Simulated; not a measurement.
# F6SnCd, PBE with spin-orbit coupling: a self-consistent calculation at fixed positions

Program: an electronic-structure code (development build), plane waves with its own PAW datasets. The cell is a crystal's, with a point defect. It was generated, and needn't be a real material.

## Input

Lengths are in Å, energies in eV and positions fractional. Keys for the starting density, mixing and convergence are left out.

```yaml
crystal:
  lattice:
    - [5.319539, 0.153004, 0.159905]
    - [-2.527264, 4.607901, -0.051412]
    - [0.05529, -3.093331, 4.664216]
  atoms:
    - { symbol: F, position: [0.406408, 0.236508, 0.254677] }
    - { symbol: F, position: [0.999265, 0.410103, 0.238858] }
    - { symbol: F, position: [0.815191, 0.841395, 0.248415] }
    - { symbol: F, position: [0.579386, 0.779204, 0.757989] }
    - { symbol: F, position: [0.987332, 0.564256, 0.757156] }
    - { symbol: Sn, position: [0.188, 0.182431, 0.740705] }
    - { symbol: Cd, position: [0.487508, 0.992108, 0.490943] }
    - { symbol: F, position: [0.007007, 0.015331, 0.013095] }
kpoints:
  mp_grid: { grid: [4, 5, 4], shift: [0.5, 0.0, 0.5] }
magnetization:
  noncollinear: true
  spin_orbit: true
scf:
  occupations: { method: fermi_dirac, width: 0.068 }
hamiltonian:
  pseudopotentials: { kind: paw_fr }
  xc: pbe
basis:
  ecutwfc: 420
```

## Result

- Free energy: -19123.0723 eV per cell, -2390.3840 eV per atom (its zero depends on the PAW datasets)
- Energy extrapolated to zero smearing: -19122.9930 eV per cell
- Valence electrons: 76
- k-points at the start of the run: 40
- Spin: spinor wavefunctions, with every site's spin moment under 0.01 μB

Electrons near each atom are the smooth valence density's integral over a sphere (radii in Å: F 0.96, Sn 1.40, Cd 1.40). The spheres may overlap, only waves up to 11 Å⁻¹ are summed, and the values aren't ionic charges.

| Atom | Electrons |
|---|---|
| F 1 | 6.53 |
| F 2 | 6.49 |
| F 3 | 6.58 |
| F 4 | 6.55 |
| F 5 | 6.53 |
| Sn 6 | 11.99 |
| Cd 7 | 18.60 |
| F 8 | 6.50 |

Long-wave Fourier components of the smooth valence density, as its integral over the cell times exp(-iG·r), in electrons:

| h k l | d, Å | Re | Im |
|---|---|---|---|
| 0 0 1 | 4.677 | -10.0 | 2.71 |
| 1 0 0 | 4.565 | -1.94 | -5.29 |
| 0 1 -1 | 4.425 | -7.09 | 0.10 |
| 1 -1 0 | 4.235 | 0.49 | 1.19 |
| 0 1 0 | 3.910 | 19.5 | -4.38 |
| 1 -1 1 | 3.875 | 16.3 | 3.91 |
| 1 0 -1 | 3.820 | 13.8 | 0.72 |
| 1 0 1 | 2.900 | 24.9 | 2.45 |
| 0 1 -2 | 2.793 | 21.2 | 2.87 |
| 1 1 -1 | 2.758 | 3.90 | 3.49 |
| 1 -1 -1 | 2.708 | 19.5 | -0.30 |
| 2 -1 0 | 2.653 | 4.01 | -1.57 |
| 1 -2 1 | 2.625 | 1.50 | 1.56 |
| 1 -1 2 | 2.433 | -13.5 | -3.61 |

A later search on this cell and these settings reached a state 51 meV per atom lower, so the state above isn't the ground state.
